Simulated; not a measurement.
# H2Ru2Nd, r2SCAN: a self-consistent calculation at fixed positions

Program: an electronic-structure code (development build), plane waves with its own PAW datasets. The cell is a known structure type with other elements put in, then strained and with its atoms displaced. It was generated, and needn't be a real material.

## Input

Lengths are in Å, energies in eV and positions fractional. Keys for the starting density, mixing and convergence are left out.

```yaml
crystal:
  lattice:
    - [-0.08207, 3.802089, -0.075867]
    - [3.801584, -0.08207, -0.040947]
    - [1.90966, 1.952469, -4.67683]
  atoms:
    - { symbol: H, position: [0.383772, 0.381365, 0.2419] }
    - { symbol: H, position: [0.604723, 0.612715, 0.759485] }
    - { symbol: Ru, position: [0.742859, 0.267166, 0.503493] }
    - { symbol: Ru, position: [0.23311, 0.738499, 0.51251] }
    - { symbol: Nd, position: [0.982681, 7.0e-05, 0.011865] }
kpoints:
  mp_grid: { grid: [5, 5, 4], shift: [0.0, 0.5, 0.5] }
magnetization:
  spin_polarized: false
scf:
  occupations: { method: fermi_dirac }
  lower_state_search: standard
hamiltonian:
  pseudopotentials: { kind: paw }
  xc: r2scan
basis:
  ecutwfc: 500
```

## Result

- Free energy: -19155.0434 eV per cell, -3831.0087 eV per atom (its zero depends on the PAW datasets)
- Energy extrapolated to zero smearing: -19154.8728 eV per cell
- Valence electrons: 48
- k-points at the start of the run: 50
- Spin: not polarised

Electrons near each atom are the smooth valence density's integral over a sphere (radii in Å: H 0.66, Ru 1.40, Nd 1.40). The spheres may overlap, only waves up to 11 Å⁻¹ are summed, and the values aren't ionic charges.

| Atom | Electrons |
|---|---|
| H 1 | 0.56 |
| H 2 | 0.57 |
| Ru 3 | 15.20 |
| Ru 4 | 15.20 |
| Nd 5 | 11.66 |

Long-wave Fourier components of the smooth valence density, as its integral over the cell times exp(-iG·r), in electrons:

| h k l | d, Å | Re | Im |
|---|---|---|---|
| 0 0 1 | 4.615 | -15.8 | 0.56 |
| 1 0 1 | 3.563 | 6.93 | 0.24 |
| 0 1 1 | 3.541 | 8.24 | -0.70 |
| 0 1 0 | 3.485 | 4.72 | 0.01 |
| 1 0 0 | 3.462 | 7.27 | 0.85 |
| 1 -1 0 | 2.746 | -10.6 | -1.00 |
| 1 1 1 | 2.628 | -10.3 | 0.12 |
| 1 0 2 | 2.439 | 5.03 | -0.16 |
| 0 1 2 | 2.418 | 4.72 | -0.62 |
| 1 -1 1 | 2.373 | 19.5 | 0.80 |
| 0 1 -1 | 2.364 | 6.80 | 0.40 |
| 1 -1 -1 | 2.347 | 19.0 | 2.92 |
| 1 0 -1 | 2.344 | 4.01 | 0.71 |
| 1 1 2 | 2.328 | 18.9 | -0.80 |

This state isn't known to be the ground state.
